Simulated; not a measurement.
# BCH5, a composed functional: a self-consistent calculation at fixed positions

Program: an electronic-structure code (development build), plane waves with its own PAW datasets. The system is an isolated atom, molecule or cluster in a periodic box.

## Input

Lengths are in Å, energies in eV and positions fractional. Keys for the starting density, mixing and convergence are left out.

```yaml
crystal:
  lattice:
    - [10.432609, 0.0, 0.0]
    - [0.0, 11.651517, 0.0]
    - [0.0, 0.0, 11.389124]
  atoms:
    - { symbol: B, position: [0.535815308, 0.458033805, 0.452067644] }
    - { symbol: C, position: [0.497583151, 0.541156225, 0.555815526] }
    - { symbol: H, position: [0.590764055, 0.485748256, 0.374866266] }
    - { symbol: H, position: [0.500049517, 0.366424267, 0.451441739] }
    - { symbol: H, position: [0.409235945, 0.520987704, 0.590875885] }
    - { symbol: H, position: [0.582149681, 0.539127417, 0.625133734] }
    - { symbol: H, position: [0.499782086, 0.633575733, 0.521656664] }
kpoints:
  mp_grid: { grid: [1, 1, 1], shift: [0.0, 0.0, 0.0] }
magnetization:
  spin_polarized: false
scf:
  occupations: { method: cold, width: 0.0134 }
  lower_state_search: "off"
hamiltonian:
  pseudopotentials: { kind: paw }
  xc: { exchange: { rpw86: 0.27, rpbe: 0.73 }, correlation: lyp }
basis:
  ecutwfc: 420
```

## Result

- Free energy: -490.5620 eV per cell, -70.0803 eV per atom (its zero depends on the PAW datasets)
- Energy extrapolated to zero smearing: -490.5620 eV per cell
- Valence electrons: 12
- k-points at the start of the run: 1
- Spin: not polarised

Electrons near each atom are the smooth valence density's integral over a sphere (radii in Å: B 1.15, C 1.06, H 0.66). The spheres may overlap, only waves up to 11 Å⁻¹ are summed, and the values aren't ionic charges.

| Atom | Electrons |
|---|---|
| B 1 | 3.45 |
| C 2 | 4.49 |
| H 3 | 0.89 |
| H 4 | 0.86 |
| H 5 | 0.95 |
| H 6 | 0.76 |
| H 7 | 0.81 |

Long-wave Fourier components of the smooth valence density, as its integral over the cell times exp(-iG·r), in electrons:

| h k l | d, Å | Re | Im |
|---|---|---|---|
| 0 1 0 | 11.652 | -10.6 | 0.50 |
| 0 0 1 | 11.389 | -10.4 | 0.81 |
| 1 0 0 | 10.433 | -11.0 | 1.04 |
| 0 1 1 | 8.145 | 7.98 | -1.25 |
| 0 1 -1 | 8.145 | 10.3 | 0.38 |
| 1 1 0 | 7.772 | 9.84 | -1.44 |
| 1 -1 0 | 7.772 | 9.52 | -0.51 |
| 1 0 1 | 7.693 | 10.1 | -1.53 |
| 1 0 -1 | 7.693 | 9.00 | 0.01 |
| 1 1 1 | 6.420 | -8.00 | 1.78 |
| 1 1 -1 | 6.420 | -9.06 | 0.45 |
| 1 -1 1 | 6.420 | -9.84 | 1.19 |
| 1 -1 -1 | 6.420 | -6.64 | -0.59 |
| 0 2 0 | 5.826 | 7.36 | -0.99 |

This state isn't known to be the ground state.
